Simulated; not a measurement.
# Cr4S8Cd2, a composed functional +U: a self-consistent calculation at fixed positions

Program: an electronic-structure code (development build), plane waves with its own PAW datasets. The cell is a slab in vacuum. It was generated, and needn't be a real material.

## Input

Lengths are in Å, energies in eV and positions fractional. Keys for the starting density, mixing and convergence are left out.

```yaml
crystal:
  lattice:
    - [7.102091, 0.0, 0.0]
    - [3.523485, -6.074933, 0.0]
    - [0.0, 0.0, 18.741481]
  atoms:
    - { symbol: Cr, position: [0.834269, 0.850992, 0.21173], spin: 3.0 }
    - { symbol: Cr, position: [0.374426, 0.850168, 0.23108], spin: 3.0 }
    - { symbol: Cr, position: [0.855159, 0.361699, 0.222543], spin: 3.0 }
    - { symbol: Cr, position: [0.6729, 0.699384, 0.066467], spin: 3.0 }
    - { symbol: S, position: [0.5094, 0.566883, 0.147374] }
    - { symbol: S, position: [0.737518, 0.135509, 0.271773] }
    - { symbol: S, position: [0.569695, 0.947969, 0.131493] }
    - { symbol: S, position: [0.033072, 0.008883, 0.161783] }
    - { symbol: S, position: [0.95134, 0.56818, 0.135946] }
    - { symbol: S, position: [0.174039, 0.180296, 0.291514] }
    - { symbol: S, position: [0.68088, 0.671466, 0.284284] }
    - { symbol: S, position: [0.148683, 0.722065, 0.286983] }
    - { symbol: Cd, position: [0.010217, 0.061367, 0.035466] }
    - { symbol: Cd, position: [0.361624, 0.369386, 0.10046] }
kpoints:
  mp_grid: { grid: [3, 3, 1], shift: [0.5, 0.5, 0.0] }
magnetization:
  spin_polarized: true
scf:
  occupations: { method: fermi_dirac }
hamiltonian:
  pseudopotentials: { kind: paw }
  xc:
    exchange: { pbe: { weight: 1.0, kappa: 1.248, mu: 0.1476 } }
    correlation: pbesol
  hubbard:
    projectors: all-electron-ortho-atomic
    sites: [{ species: Cr, l: d, u: 6.8, j: 0.65 }]
basis:
  ecutwfc: 420
```

## Result

- Free energy: -36967.9157 eV per cell, -2640.5654 eV per atom (its zero depends on the PAW datasets)
- Energy extrapolated to zero smearing: -36967.8005 eV per cell
- Valence electrons: 144
- k-points at the start of the run: 5
- Spin: collinear
- Total spin moment of the cell: about 11.1 μB

Electrons near each atom are the smooth valence density's integral over a sphere (radii in Å: Cr 1.40, S 1.32, Cd 1.40). The spheres may overlap, only waves up to 11 Å⁻¹ are summed, and the values aren't ionic charges. The spin moments are the program's own, from other spheres that don't overlap.

| Atom | Electrons | Spin moment, μB |
|---|---|---|
| Cr 1 | 14.01 | 2.67 |
| Cr 2 | 13.64 | 2.88 |
| Cr 3 | 13.55 | 2.98 |
| Cr 4 | 13.85 | 3.01 |
| S 5 | 5.54 | -0.18 |
| S 6 | 5.38 | -0.39 |
| S 7 | 5.82 | -0.16 |
| S 8 | 5.47 | -0.18 |
| S 9 | 5.61 | -0.17 |
| S 10 | 5.19 | -0.54 |
| S 11 | 5.57 | -0.21 |
| S 12 | 5.12 | -0.58 |
| Cd 13 | 18.68 | -0.01 |
| Cd 14 | 18.75 | 0.01 |

Long-wave Fourier components of the smooth valence density, as its integral over the cell times exp(-iG·r), in electrons:

| h k l | d, Å | Re | Im |
|---|---|---|---|
| 0 0 1 | 18.741 | 64.4 | -104 |
| 0 0 2 | 9.371 | -30.7 | -62.0 |
| 0 0 3 | 6.247 | -12.7 | -0.37 |
| 1 0 0 | 6.144 | 8.71 | 11.9 |
| 1 1 0 | 6.119 | 5.23 | -15.2 |
| 0 1 0 | 6.075 | 9.97 | 8.95 |
| 1 0 1 | 5.838 | 14.1 | 0.83 |
| 1 0 -1 | 5.838 | -6.98 | 6.25 |
| 1 1 1 | 5.817 | -6.13 | -2.64 |
| 1 1 -1 | 5.817 | 14.9 | -3.35 |
| 0 1 1 | 5.779 | 14.8 | -5.36 |
| 0 1 -1 | 5.779 | -6.97 | 2.75 |
| 1 0 2 | 5.138 | 5.60 | -3.44 |
| 1 0 -2 | 5.138 | -2.97 | -14.5 |

This state isn't known to be the ground state.
